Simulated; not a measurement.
# Al4Cl2, PBE: a self-consistent calculation at fixed positions

Program: an electronic-structure code (development build), plane waves with its own PAW datasets. The cell is a known structure type with other elements put in, at an estimated volume, with no exact symmetry. It was generated, and needn't be a real material.

## Input

Lengths are in Å, energies in eV and positions fractional. Keys for the starting density, mixing and convergence are left out.

```yaml
crystal:
  lattice:
    - [4.99494784, 0.05896234, -0.00517634]
    - [0.05896234, 4.97429707, -0.07469453]
    - [-0.00517634, -0.07469453, 5.09546341]
  atoms:
    - { symbol: Al, position: [0.195727, 0.298257, 0.268241] }
    - { symbol: Al, position: [0.761416, 0.749629, 0.274857] }
    - { symbol: Al, position: [0.256455, 0.736697, 0.781125] }
    - { symbol: Al, position: [0.752391, 0.2391, 0.745154] }
    - { symbol: Cl, position: [0.989048, 0.995097, 0.000568] }
    - { symbol: Cl, position: [0.505411, 0.49616, 0.504865] }
kpoints:
  mp_grid: { grid: [4, 4, 4], shift: [0.0, 0.0, 0.0] }
magnetization:
  spin_polarized: false
scf:
  occupations: { method: fermi_dirac }
hamiltonian:
  pseudopotentials: { kind: paw }
  xc: pbe
basis:
  ecutwfc: 420
```

## Result

- Free energy: -4303.0970 eV per cell, -717.1828 eV per atom (its zero depends on the PAW datasets)
- Energy extrapolated to zero smearing: -4303.0391 eV per cell
- Valence electrons: 26
- k-points at the start of the run: 36
- Spin: not polarised

Electrons near each atom are the smooth valence density's integral over a sphere (radii in Å: Al 1.40, Cl 1.28). The spheres may overlap, only waves up to 11 Å⁻¹ are summed, and the values aren't ionic charges.

| Atom | Electrons |
|---|---|
| Al 1 | 2.09 |
| Al 2 | 2.14 |
| Al 3 | 2.22 |
| Al 4 | 2.24 |
| Cl 5 | 6.63 |
| Cl 6 | 6.63 |

Long-wave Fourier components of the smooth valence density, as its integral over the cell times exp(-iG·r), in electrons:

| h k l | d, Å | Re | Im |
|---|---|---|---|
| 0 0 1 | 5.094 | -0.17 | 0.16 |
| 1 0 0 | 4.994 | 0.61 | 0.65 |
| 0 1 0 | 4.972 | -0.52 | 0.12 |
| 0 1 -1 | 3.612 | 8.24 | 0.26 |
| 1 0 -1 | 3.569 | 8.11 | 0.40 |
| 1 1 0 | 3.566 | 8.16 | 0.49 |
| 1 0 1 | 3.563 | 8.17 | -0.66 |
| 0 1 1 | 3.506 | 8.15 | 0.54 |
| 1 -1 0 | 3.482 | 7.83 | 0.55 |
| 1 1 -1 | 2.952 | 0.20 | -1.31 |
| 1 -1 1 | 2.902 | -0.03 | -0.96 |
| 1 1 1 | 2.891 | 0.14 | 1.83 |
| 1 -1 -1 | 2.849 | -0.25 | 1.40 |
| 0 0 2 | 2.547 | 4.97 | -0.03 |

This state isn't known to be the ground state.
